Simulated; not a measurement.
# K2PtCl6, PBE: a self-consistent calculation at fixed positions

Program: an electronic-structure code (development build), plane waves with its own PAW datasets. The cell is a crystal's, with a point defect. It was generated, and needn't be a real material.

## Input

Lengths are in Å, energies in eV and positions fractional. Keys for the starting density, mixing and convergence are left out.

```yaml
crystal:
  lattice:
    - [-0.044204, 5.171285, 5.076427]
    - [4.895005, 0.056215, 4.976008]
    - [4.858836, 5.034697, 0.092384]
  atoms:
    - { symbol: K, position: [0.238703, 0.256018, 0.25257] }
    - { symbol: K, position: [0.742722, 0.760637, 0.739168] }
    - { symbol: Pt, position: [0.007792, 0.989014, 0.003145] }
    - { symbol: Cl, position: [0.766972, 0.225666, 0.238917] }
    - { symbol: Cl, position: [0.240782, 0.734284, 0.269748] }
    - { symbol: Cl, position: [0.242298, 0.764097, 0.7498] }
    - { symbol: Cl, position: [0.754643, 0.226824, 0.768617] }
    - { symbol: Cl, position: [0.258191, 0.21818, 0.7715] }
    - { symbol: Cl, position: [0.769007, 0.754338, 0.237828] }
kpoints:
  mp_grid: { grid: [3, 3, 3], shift: [0.0, 0.5, 0.0] }
magnetization:
  spin_polarized: false
scf:
  occupations: { method: fermi_dirac }
  lower_state_search: "off"
hamiltonian:
  pseudopotentials: { kind: paw }
  xc: pbe
basis:
  ecutwfc: 420
```

## Result

- Free energy: -22086.2399 eV per cell, -2454.0267 eV per atom (its zero depends on the PAW datasets)
- Energy extrapolated to zero smearing: -22086.2390 eV per cell
- Valence electrons: 78
- k-points at the start of the run: 14
- Spin: not polarised

Electrons near each atom are the smooth valence density's integral over a sphere (radii in Å: K 1.40, Pt 1.40, Cl 1.28). The spheres may overlap, only waves up to 11 Å⁻¹ are summed, and the values aren't ionic charges.

| Atom | Electrons |
|---|---|
| K 1 | 7.78 |
| K 2 | 7.78 |
| Pt 3 | 16.93 |
| Cl 4 | 6.24 |
| Cl 5 | 6.12 |
| Cl 6 | 6.22 |
| Cl 7 | 6.14 |
| Cl 8 | 6.19 |
| Cl 9 | 6.20 |

Long-wave Fourier components of the smooth valence density, as the integral over the cell of the density times exp(-iG·r), in electrons:

| h k l | d, Å | Re | Im |
|---|---|---|---|
| 1 0 0 | 5.860 | 17.4 | -0.81 |
| 1 1 1 | 5.791 | 17.2 | 0.03 |
| 0 1 0 | 5.708 | 18.5 | 1.25 |
| 0 0 1 | 5.653 | 16.2 | -0.34 |
| 1 0 1 | 5.072 | 11.7 | -2.21 |
| 1 1 0 | 4.977 | 11.6 | 1.72 |
| 0 1 1 | 4.899 | 11.6 | 0.99 |
| 2 1 1 | 3.622 | 15.2 | 1.26 |
| 1 -1 0 | 3.552 | 14.9 | -0.17 |
| 1 1 2 | 3.495 | 14.9 | 0.20 |
| 1 0 -1 | 3.493 | 14.9 | 2.15 |
| 1 2 1 | 3.489 | 15.0 | 0.67 |
| 0 1 -1 | 3.486 | 15.2 | -2.84 |
| 2 0 1 | 3.090 | 11.1 | -1.20 |

This state isn't known to be the ground state.
